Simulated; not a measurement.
# O2S6Na6P2, PBEsol: a self-consistent calculation at fixed positions

Program: an electronic-structure code (development build), plane waves with its own PAW datasets. The cell is strained, with displaced atoms. It was generated, and needn't be a real material.

## Input

Lengths are in Å, energies in eV and positions fractional. Keys for the starting density, mixing and convergence are left out.

```yaml
crystal:
  lattice:
    - [4.682814, 5.765705, 0.043592]
    - [4.682858, -5.765742, -0.003189]
    - [-0.025202, -0.024035, -5.892277]
  atoms:
    - { symbol: O, position: [0.804375, 0.195075, 0.390448] }
    - { symbol: O, position: [0.197023, 0.802821, 0.885103] }
    - { symbol: S, position: [0.616187, 0.377691, 0.730555] }
    - { symbol: S, position: [0.384521, 0.617048, 0.220561] }
    - { symbol: Na, position: [0.315413, 0.090997, 0.753121] }
    - { symbol: Na, position: [0.687334, 0.910104, 0.254319] }
    - { symbol: Na, position: [0.912885, 0.684833, 0.747333] }
    - { symbol: Na, position: [0.0839, 0.312626, 0.248098] }
    - { symbol: S, position: [0.695808, 0.952442, 0.769839] }
    - { symbol: S, position: [0.311076, 0.04464, 0.279347] }
    - { symbol: S, position: [0.0484, 0.307524, 0.78133] }
    - { symbol: S, position: [0.957064, 0.692593, 0.270939] }
    - { symbol: P, position: [0.791205, 0.209385, 0.643638] }
    - { symbol: P, position: [0.211023, 0.78972, 0.142821] }
    - { symbol: Na, position: [0.363997, 0.631303, 0.70915] }
    - { symbol: Na, position: [0.630484, 0.373385, 0.205372] }
kpoints:
  mp_grid: { grid: [3, 3, 3], shift: [0.5, 0.5, 0.5] }
magnetization:
  spin_polarized: false
scf:
  occupations: { method: fermi_dirac }
  lower_state_search: "off"
hamiltonian:
  pseudopotentials: { kind: paw }
  xc: pbesol
basis:
  ecutwfc: 420
```

## Result

- Free energy: -16781.0239 eV per cell, -1048.8140 eV per atom (its zero depends on the PAW datasets)
- Energy extrapolated to zero smearing: -16781.0239 eV per cell
- Valence electrons: 112
- k-points at the start of the run: 14
- Spin: not polarised

Electrons near each atom are the smooth valence density's integral over a sphere (radii in Å: O 0.95, S 1.32, Na 1.40, P 1.39). The spheres may overlap, only waves up to 11 Å⁻¹ are summed, and the values aren't ionic charges.

| Atom | Electrons |
|---|---|
| O 1 | 5.91 |
| O 2 | 5.89 |
| S 3 | 5.49 |
| S 4 | 5.49 |
| Na 5 | 8.33 |
| Na 6 | 8.33 |
| Na 7 | 8.33 |
| Na 8 | 8.33 |
| S 9 | 5.47 |
| S 10 | 5.46 |
| S 11 | 5.46 |
| S 12 | 5.48 |
| P 13 | 6.84 |
| P 14 | 6.74 |
| Na 15 | 8.30 |
| Na 16 | 8.28 |

Long-wave Fourier components of the smooth valence density, as the integral over the cell of the density times exp(-iG·r), in electrons:

| h k l | d, Å | Re | Im |
|---|---|---|---|
| 0 1 0 | 7.270 | 0.72 | 0.07 |
| 1 0 0 | 7.269 | 1.10 | -0.11 |
| 0 0 1 | 5.892 | 0.32 | 0.27 |
| 1 -1 0 | 5.766 | -12.2 | 0.14 |
| 1 1 0 | 4.683 | 5.28 | 0.26 |
| 1 0 -1 | 4.604 | -8.00 | -8.89 |
| 0 1 -1 | 4.581 | 6.31 | 7.85 |
| 0 1 1 | 4.574 | -8.04 | 8.04 |
| 1 0 1 | 4.551 | 7.90 | -8.70 |
| 1 -1 -1 | 4.138 | -9.36 | -6.54 |
| 1 -1 1 | 4.104 | 9.79 | -7.36 |
| 1 1 -1 | 3.681 | 1.24 | -0.44 |
| 1 1 1 | 3.651 | -0.57 | -0.57 |
| 0 2 0 | 3.635 | -15.1 | -0.17 |

This state isn't known to be the ground state.
